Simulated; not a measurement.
# Sc4B8, a composed functional: a self-consistent calculation at fixed positions

Program: an electronic-structure code (development build), plane waves with its own PAW datasets. The cell is strained, with displaced atoms. It was generated, and needn't be a real material.

## Input

Lengths are in Å, energies in eV and positions fractional. Keys for the starting density, mixing and convergence are left out.

```yaml
crystal:
  lattice:
    - [2.971613, 5.258375, -0.110608]
    - [-3.318847, 5.458851, -0.024828]
    - [-0.047928, -0.043689, 3.480037]
  atoms:
    - { symbol: Sc, position: [0.993672, 0.008976, 0.998677] }
    - { symbol: Sc, position: [0.98672, 0.512402, 0.995539] }
    - { symbol: Sc, position: [0.487474, 0.014277, 0.000794] }
    - { symbol: Sc, position: [0.504902, 0.502402, 0.005283] }
    - { symbol: B, position: [0.189765, 0.155775, 0.501665] }
    - { symbol: B, position: [0.169057, 0.66725, 0.516233] }
    - { symbol: B, position: [0.668736, 0.169001, 0.494491] }
    - { symbol: B, position: [0.671512, 0.665332, 0.478946] }
    - { symbol: B, position: [0.335882, 0.327091, 0.520781] }
    - { symbol: B, position: [0.332427, 0.8322, 0.473449] }
    - { symbol: B, position: [0.827312, 0.339579, 0.480735] }
    - { symbol: B, position: [0.836025, 0.826789, 0.489314] }
kpoints:
  mp_grid: { grid: [4, 3, 5], shift: [0.5, 0.0, 0.0] }
magnetization:
  spin_polarized: false
scf:
  occupations: { method: gaussian, width: 0.2415 }
  lower_state_search: "off"
hamiltonian:
  pseudopotentials: { kind: paw }
  xc: { exchange: { pbe: 0.23, rpw86: 0.77 }, correlation: lda }
basis:
  ecutwfc: 420
```

## Result

- Free energy: -9995.2762 eV per cell, -832.9397 eV per atom (its zero depends on the PAW datasets)
- Energy extrapolated to zero smearing: -9995.2109 eV per cell
- Valence electrons: 68
- k-points at the start of the run: 30
- Spin: not polarised

Electrons near each atom are the smooth valence density's integral over a sphere (radii in Å: Sc 1.40, B 1.15). The spheres may overlap, only waves up to 11 Å⁻¹ are summed, and the values aren't ionic charges.

| Atom | Electrons |
|---|---|
| Sc 1 | 9.96 |
| Sc 2 | 9.98 |
| Sc 3 | 10.03 |
| Sc 4 | 10.01 |
| B 5 | 3.31 |
| B 6 | 3.27 |
| B 7 | 3.29 |
| B 8 | 3.35 |
| B 9 | 3.33 |
| B 10 | 3.30 |
| B 11 | 3.26 |
| B 12 | 3.29 |

Long-wave Fourier components of the smooth valence density, as its integral over the cell times exp(-iG·r), in electrons:

| h k l | d, Å | Re | Im |
|---|---|---|---|
| 0 1 0 | 5.575 | -0.02 | -0.37 |
| 1 1 0 | 5.349 | -0.20 | -0.49 |
| 1 0 0 | 5.268 | -0.34 | 0.60 |
| 0 0 1 | 3.478 | 14.6 | -0.54 |
| 1 2 0 | 3.191 | -0.01 | 0.17 |
| 1 -1 0 | 3.139 | 0.11 | -2.40 |
| 2 1 0 | 3.018 | 0.07 | 0.81 |
| 0 1 1 | 2.966 | 0.31 | -0.50 |
| 1 0 -1 | 2.953 | -0.39 | -0.04 |
| 1 1 -1 | 2.952 | 0.84 | 0.04 |
| 0 1 -1 | 2.936 | -0.35 | -0.30 |
| 1 1 1 | 2.881 | -0.58 | -0.80 |
| 1 0 1 | 2.854 | 0.72 | 1.05 |
| 0 2 0 | 2.787 | 18.3 | -3.04 |

This state isn't known to be the ground state.
